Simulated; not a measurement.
# Na4HgP2, r2SCAN: a self-consistent calculation at fixed positions

Program: an electronic-structure code (development build), plane waves with its own PAW datasets. The cell is a known structure type with other elements put in, at an estimated volume, with no exact symmetry. It was generated, and needn't be a real material.

## Input

Lengths are in Å, energies in eV and positions fractional. Keys for the starting density, mixing and convergence are left out.

```yaml
crystal:
  lattice:
    - [5.00670875, 0.02789983, -0.05832659]
    - [-2.47919216, 4.3750551, -0.01465983]
    - [-0.1148985, -3.01170821, 8.61338636]
  atoms:
    - { symbol: Na, position: [0.219309, 0.420838, 0.595704] }
    - { symbol: Na, position: [0.717825, 0.52286, 0.384739] }
    - { symbol: Hg, position: [0.962094, 0.024832, 0.028604] }
    - { symbol: P, position: [0.076659, 0.190783, 0.301497] }
    - { symbol: P, position: [0.952492, 0.802176, 0.710202] }
    - { symbol: Na, position: [0.430182, 0.761555, 0.239612] }
    - { symbol: Na, position: [0.612308, 0.178157, 0.789553] }
kpoints:
  mp_grid: { grid: [4, 4, 2], shift: [0.5, 0.0, 0.5] }
magnetization:
  spin_polarized: false
scf:
  occupations: { method: fermi_dirac }
  lower_state_search: "off"
hamiltonian:
  pseudopotentials: { kind: paw }
  xc: r2scan
basis:
  ecutwfc: 500
```

## Result

- Free energy: -21302.8603 eV per cell, -3043.2658 eV per atom (its zero depends on the PAW datasets)
- Energy extrapolated to zero smearing: -21302.8596 eV per cell
- Valence electrons: 66
- k-points at the start of the run: 16
- Spin: not polarised

Electrons near each atom are the smooth valence density's integral over a sphere (radii in Å: Na 1.40, Hg 1.40, P 1.39). The spheres may overlap, only waves up to 11 Å⁻¹ are summed, and the values aren't ionic charges.

| Atom | Electrons |
|---|---|
| Na 1 | 8.34 |
| Na 2 | 8.31 |
| Hg 3 | 18.63 |
| P 4 | 4.57 |
| P 5 | 4.26 |
| Na 6 | 8.30 |
| Na 7 | 8.25 |

Long-wave Fourier components of the smooth valence density, as its integral over the cell times exp(-iG·r), in electrons:

| h k l | d, Å | Re | Im |
|---|---|---|---|
| 0 0 1 | 8.581 | 5.06 | -4.21 |
| 0 1 -1 | 4.340 | 16.1 | -2.15 |
| 0 0 2 | 4.291 | -1.43 | -2.01 |
| 1 0 0 | 4.286 | 8.65 | 4.79 |
| 1 -1 0 | 4.275 | 13.0 | 9.15 |
| 1 0 -1 | 4.175 | 11.7 | 4.76 |
| 0 1 0 | 4.129 | 7.21 | -4.13 |
| 1 -1 1 | 4.090 | 13.1 | -1.50 |
| 0 1 -2 | 3.659 | 3.76 | -0.21 |
| 1 -1 -1 | 3.608 | 1.25 | 10.5 |
| 1 0 1 | 3.565 | 10.3 | 5.50 |
| 1 0 -2 | 3.381 | 33.6 | 9.47 |
| 0 1 1 | 3.308 | 34.6 | 0.04 |
| 1 -1 2 | 3.297 | 33.9 | -2.88 |

This state isn't known to be the ground state.
